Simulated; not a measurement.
# O24Co4Re4Sr8, PBEsol: a self-consistent calculation at fixed positions

Program: an electronic-structure code (development build), plane waves with its own PAW datasets. The cell is a slab in vacuum. It was generated, and needn't be a real material.

## Input

Lengths are in Å, energies in eV and positions fractional. Keys for the starting density, mixing and convergence are left out.

```yaml
crystal:
  lattice:
    - [5.661207, 0.0, 0.0]
    - [2.768467, -4.859929, 0.0]
    - [0.0, 0.0, 34.16955223]
  atoms:
    - { symbol: O, position: [0.171771, 0.270326, 0.24875948] }
    - { symbol: O, position: [0.862082, 0.917908, 0.38347514] }
    - { symbol: O, position: [0.516538, 0.581967, 0.51738257] }
    - { symbol: O, position: [0.168518, 0.244749, 0.65213918] }
    - { symbol: O, position: [0.225249, 0.720403, 0.25809051] }
    - { symbol: O, position: [0.86204, 0.377376, 0.39199958] }
    - { symbol: O, position: [0.551655, 0.061875, 0.52441176] }
    - { symbol: O, position: [0.225303, 0.706708, 0.6596302] }
    - { symbol: O, position: [0.546398, 0.48877, 0.32382616] }
    - { symbol: O, position: [0.204454, 0.168911, 0.45799235] }
    - { symbol: O, position: [0.843496, 0.86069, 0.59064118] }
    - { symbol: O, position: [0.528488, 0.490775, 0.72314016] }
    - { symbol: O, position: [0.504854, 0.017626, 0.31497499] }
    - { symbol: O, position: [0.170277, 0.720045, 0.44742319] }
    - { symbol: O, position: [0.833578, 0.377488, 0.58075987] }
    - { symbol: O, position: [0.482366, 0.04324, 0.7147754] }
    - { symbol: Co, position: [0.712195, 0.712936, 0.3539393] }
    - { symbol: Co, position: [0.353696, 0.356915, 0.48769115] }
    - { symbol: Co, position: [0.008423, 0.03572, 0.62090091] }
    - { symbol: Co, position: [0.68659, 0.720033, 0.75124052] }
    - { symbol: Re, position: [0.374171, 0.380442, 0.28668219] }
    - { symbol: Re, position: [0.018105, 0.043792, 0.42247548] }
    - { symbol: Re, position: [0.685413, 0.710005, 0.55325893] }
    - { symbol: Re, position: [0.346716, 0.384636, 0.68750783] }
    - { symbol: Sr, position: [0.019689, 0.044195, 0.32104118] }
    - { symbol: Sr, position: [0.694514, 0.735711, 0.45506571] }
    - { symbol: Sr, position: [0.347575, 0.387593, 0.58435472] }
    - { symbol: Sr, position: [0.01834, 0.03983, 0.71854794] }
    - { symbol: Sr, position: [0.72659, 0.698472, 0.25308639] }
    - { symbol: Sr, position: [0.364768, 0.392099, 0.38698072] }
    - { symbol: Sr, position: [0.016196, 0.034478, 0.51930938] }
    - { symbol: Sr, position: [0.678283, 0.726458, 0.65395379] }
    - { symbol: O, position: [0.675855, 0.237549, 0.2553866] }
    - { symbol: O, position: [0.349661, 0.893467, 0.38979109] }
    - { symbol: O, position: [0.997619, 0.544386, 0.51970899] }
    - { symbol: O, position: [0.665256, 0.243875, 0.65736848] }
    - { symbol: O, position: [0.036503, 0.541911, 0.32069152] }
    - { symbol: O, position: [0.70943, 0.204888, 0.45138653] }
    - { symbol: O, position: [0.352574, 0.886023, 0.58413444] }
    - { symbol: O, position: [0.008921, 0.54739, 0.72042397] }
kpoints:
  mp_grid: { grid: [4, 4, 1], shift: [0.0, 0.5, 0.0] }
magnetization:
  spin_polarized: false
scf:
  occupations: { method: fermi_dirac }
  lower_state_search: "off"
hamiltonian:
  pseudopotentials: { kind: paw }
  xc: pbesol
efield:
  axis: 3
  dipole_correction: true
  amplitude: 0.234
basis:
  ecutwfc: 420
```

## Result

- Free energy: -104734.2466 eV per cell, -2618.3562 eV per atom (its zero depends on the PAW datasets)
- Energy extrapolated to zero smearing: -104733.8089 eV per cell
- Valence electrons: 352
- k-points at the start of the run: 8
- Spin: not polarised

Electrons near each atom are the smooth valence density's integral over a sphere (radii in Å: O 0.95, Co 1.39, Re 1.40, Sr 1.40). The spheres may overlap, only waves up to 11 Å⁻¹ are summed, and the values aren't ionic charges.

| Atom | Electrons |
|---|---|
| O 1 | 5.55 |
| O 2 | 5.72 |
| O 3 | 5.70 |
| O 4 | 5.67 |
| O 5 | 5.60 |
| O 6 | 5.69 |
| O 7 | 5.71 |
| O 8 | 5.75 |
| O 9 | 5.72 |
| O 10 | 5.71 |
| O 11 | 5.69 |
| O 12 | 5.68 |
| O 13 | 5.64 |
| O 14 | 5.78 |
| O 15 | 5.71 |
| O 16 | 5.70 |
| Co 17 | 16.82 |
| Co 18 | 16.89 |
| Co 19 | 16.72 |
| Co 20 | 16.51 |
| Re 21 | 14.52 |
| Re 22 | 15.09 |
| Re 23 | 14.67 |
| Re 24 | 14.85 |
| Sr 25 | 8.03 |
| Sr 26 | 8.05 |
| Sr 27 | 8.01 |
| Sr 28 | 8.01 |
| Sr 29 | 7.99 |
| Sr 30 | 8.02 |
| Sr 31 | 8.04 |
| Sr 32 | 8.04 |
| O 33 | 5.66 |
| O 34 | 5.66 |
| O 35 | 5.71 |
| O 36 | 5.72 |
| O 37 | 5.67 |
| O 38 | 5.77 |
| O 39 | 5.67 |
| O 40 | 5.65 |

Long-wave Fourier components of the smooth valence density, as its integral over the cell times exp(-iG·r), in electrons:

| h k l | d, Å | Re | Im |
|---|---|---|---|
| 0 0 1 | 34.170 | -209 | -0.10 |
| 0 0 2 | 17.085 | -21.0 | -0.52 |
| 0 0 3 | 11.390 | 64.4 | -0.96 |
| 0 0 4 | 8.542 | 23.1 | 2.87 |
| 0 0 5 | 6.834 | -37.9 | 0.14 |
| 0 0 6 | 5.695 | -16.6 | -3.79 |
| 1 0 0 | 4.919 | -10.4 | 9.70 |
| 0 0 7 | 4.881 | 16.5 | -0.89 |
| 1 0 1 | 4.869 | -6.19 | -0.82 |
| 1 0 -1 | 4.869 | 4.12 | -2.26 |
| 1 1 0 | 4.865 | -12.1 | 5.73 |
| 0 1 0 | 4.860 | -9.96 | 5.86 |
| 1 1 1 | 4.816 | 7.28 | -5.28 |
| 1 1 -1 | 4.816 | -9.45 | -1.65 |

This state isn't known to be the ground state.
